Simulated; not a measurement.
# W2Cl7S2Br, PBE: a self-consistent calculation at fixed positions

Program: an electronic-structure code (development build), plane waves with its own PAW datasets. The cell is a crystal's, with a point defect. It was generated, and needn't be a real material.

## Input

Lengths are in Å, energies in eV and positions fractional. Keys for the starting density, mixing and convergence are left out.

```yaml
crystal:
  lattice:
    - [8.28978, 0.187506, 0.031157]
    - [-2.081504, 5.799601, -0.027136]
    - [-1.690361, -0.20658, 6.973577]
  atoms:
    - { symbol: W, position: [0.786385, 0.134666, 0.243593] }
    - { symbol: W, position: [0.213732, 0.865082, 0.750618] }
    - { symbol: Cl, position: [0.534556, 0.077043, 0.265787] }
    - { symbol: Cl, position: [0.464553, 0.915443, 0.726447] }
    - { symbol: Cl, position: [0.082699, 0.129336, 0.348648] }
    - { symbol: Cl, position: [0.921948, 0.88784, 0.651436] }
    - { symbol: S, position: [0.703145, 0.3109, 0.968054] }
    - { symbol: S, position: [0.304111, 0.698044, 0.027605] }
    - { symbol: Cl, position: [0.714738, 0.45057, 0.451254] }
    - { symbol: Br, position: [0.292981, 0.546118, 0.54803] }
    - { symbol: Cl, position: [0.894516, 0.738714, 0.160275] }
    - { symbol: Cl, position: [0.10274, 0.24698, 0.8448] }
kpoints:
  mp_grid: { grid: [3, 3, 3], shift: [0.5, 0.5, 0.5] }
magnetization:
  spin_polarized: false
scf:
  occupations: { method: fermi_dirac }
  lower_state_search: "off"
hamiltonian:
  pseudopotentials: { kind: paw }
  xc: pbe
basis:
  ecutwfc: 420
```

## Result

- Free energy: -32909.9726 eV per cell, -2742.4977 eV per atom (its zero depends on the PAW datasets)
- Energy extrapolated to zero smearing: -32909.8527 eV per cell
- Valence electrons: 96
- k-points at the start of the run: 14
- Spin: not polarised

Electrons near each atom are the smooth valence density's integral over a sphere (radii in Å: W 1.40, Cl 1.28, S 1.32, Br 1.40). The spheres may overlap, only waves up to 11 Å⁻¹ are summed, and the values aren't ionic charges.

| Atom | Electrons |
|---|---|
| W 1 | 12.45 |
| W 2 | 12.49 |
| Cl 3 | 6.47 |
| Cl 4 | 6.49 |
| Cl 5 | 6.20 |
| Cl 6 | 6.21 |
| S 7 | 5.16 |
| S 8 | 5.17 |
| Cl 9 | 6.11 |
| Br 10 | 6.00 |
| Cl 11 | 6.07 |
| Cl 12 | 6.09 |

Long-wave Fourier components of the smooth valence density, as its integral over the cell times exp(-iG·r), in electrons:

| h k l | d, Å | Re | Im |
|---|---|---|---|
| 1 0 0 | 7.656 | 8.19 | 0.27 |
| 0 0 1 | 6.979 | -2.63 | -0.10 |
| 1 0 -1 | 5.871 | -27.2 | 0.11 |
| 0 1 0 | 5.843 | 18.8 | -0.31 |
| 1 -1 0 | 5.564 | -14.0 | -0.01 |
| 1 -1 -1 | 4.683 | -14.1 | 0.00 |
| 1 0 1 | 4.654 | 25.3 | 0.02 |
| 0 1 -1 | 4.542 | 17.6 | -0.63 |
| 0 1 1 | 4.421 | -15.1 | 0.61 |
| 1 -1 1 | 4.080 | -0.55 | 0.79 |
| 1 1 0 | 4.069 | 18.6 | -1.60 |
| 2 0 0 | 3.828 | -14.2 | 0.30 |
| 2 -1 0 | 3.795 | 24.3 | -0.62 |
| 1 1 -1 | 3.753 | -11.9 | -0.68 |

This state isn't known to be the ground state.
